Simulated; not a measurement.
# AgBe4, PBE: a self-consistent calculation at fixed positions

Program: an electronic-structure code (development build), plane waves with its own PAW datasets. The cell is a crystal's, with a point defect. It was generated, and needn't be a real material.

## Input

Lengths are in Å, energies in eV and positions fractional. Keys for the starting density, mixing and convergence are left out.

```yaml
crystal:
  lattice:
    - [0.074816, 3.151299, 3.148971]
    - [3.288463, -0.016911, 3.240698]
    - [3.192228, 3.14679, 0.079324]
  atoms:
    - { symbol: Ag, position: [0.010093, 0.989778, 0.981927] }
    - { symbol: Be, position: [0.56272, 0.662881, 0.645524] }
    - { symbol: Be, position: [0.103076, 0.651471, 0.621095] }
    - { symbol: Be, position: [0.625712, 0.644122, 0.1554] }
    - { symbol: Be, position: [0.628866, 0.10931, 0.639715] }
kpoints:
  mp_grid: { grid: [5, 5, 5], shift: [0.5, 0.0, 0.0] }
magnetization:
  spin_polarized: false
scf:
  occupations: { method: methfessel_paxton, width: 0.0161 }
  lower_state_search: "off"
hamiltonian:
  pseudopotentials: { kind: paw }
  xc: pbe
basis:
  ecutwfc: 420
```

## Result

- Free energy: -7959.7168 eV per cell, -1591.9434 eV per atom (its zero depends on the PAW datasets)
- Energy extrapolated to zero smearing: -7959.7168 eV per cell
- Valence electrons: 27
- k-points at the start of the run: 63
- Spin: not polarised

Electrons near each atom are the smooth valence density's integral over a sphere (radii in Å: Ag 1.40, Be 1.31). The spheres may overlap, only waves up to 11 Å⁻¹ are summed, and the values aren't ionic charges.

| Atom | Electrons |
|---|---|
| Ag 1 | 18.20 |
| Be 2 | 2.02 |
| Be 3 | 2.03 |
| Be 4 | 1.99 |
| Be 5 | 1.95 |

Long-wave Fourier components of the smooth valence density, as its integral over the cell times exp(-iG·r), in electrons:

| h k l | d, Å | Re | Im |
|---|---|---|---|
| 0 1 0 | 3.740 | 13.5 | 2.62 |
| 1 1 1 | 3.714 | 12.7 | 0.67 |
| 1 0 0 | 3.599 | 12.8 | 0.09 |
| 0 0 1 | 3.593 | 12.8 | 2.78 |
| 0 1 1 | 3.199 | 12.8 | 2.36 |
| 1 0 1 | 3.157 | 13.1 | 0.69 |
| 1 1 0 | 3.152 | 13.0 | 0.02 |
| 1 2 1 | 2.308 | 9.84 | 1.61 |
| 1 -1 0 | 2.255 | 9.69 | -1.10 |
| 1 1 2 | 2.240 | 9.47 | 2.19 |
| 0 1 -1 | 2.235 | 9.72 | -0.60 |
| 2 1 1 | 2.227 | 9.62 | 0.37 |
| 1 0 -1 | 2.187 | 9.31 | -1.61 |
| 0 2 1 | 1.958 | 7.72 | 1.95 |

This state isn't known to be the ground state.
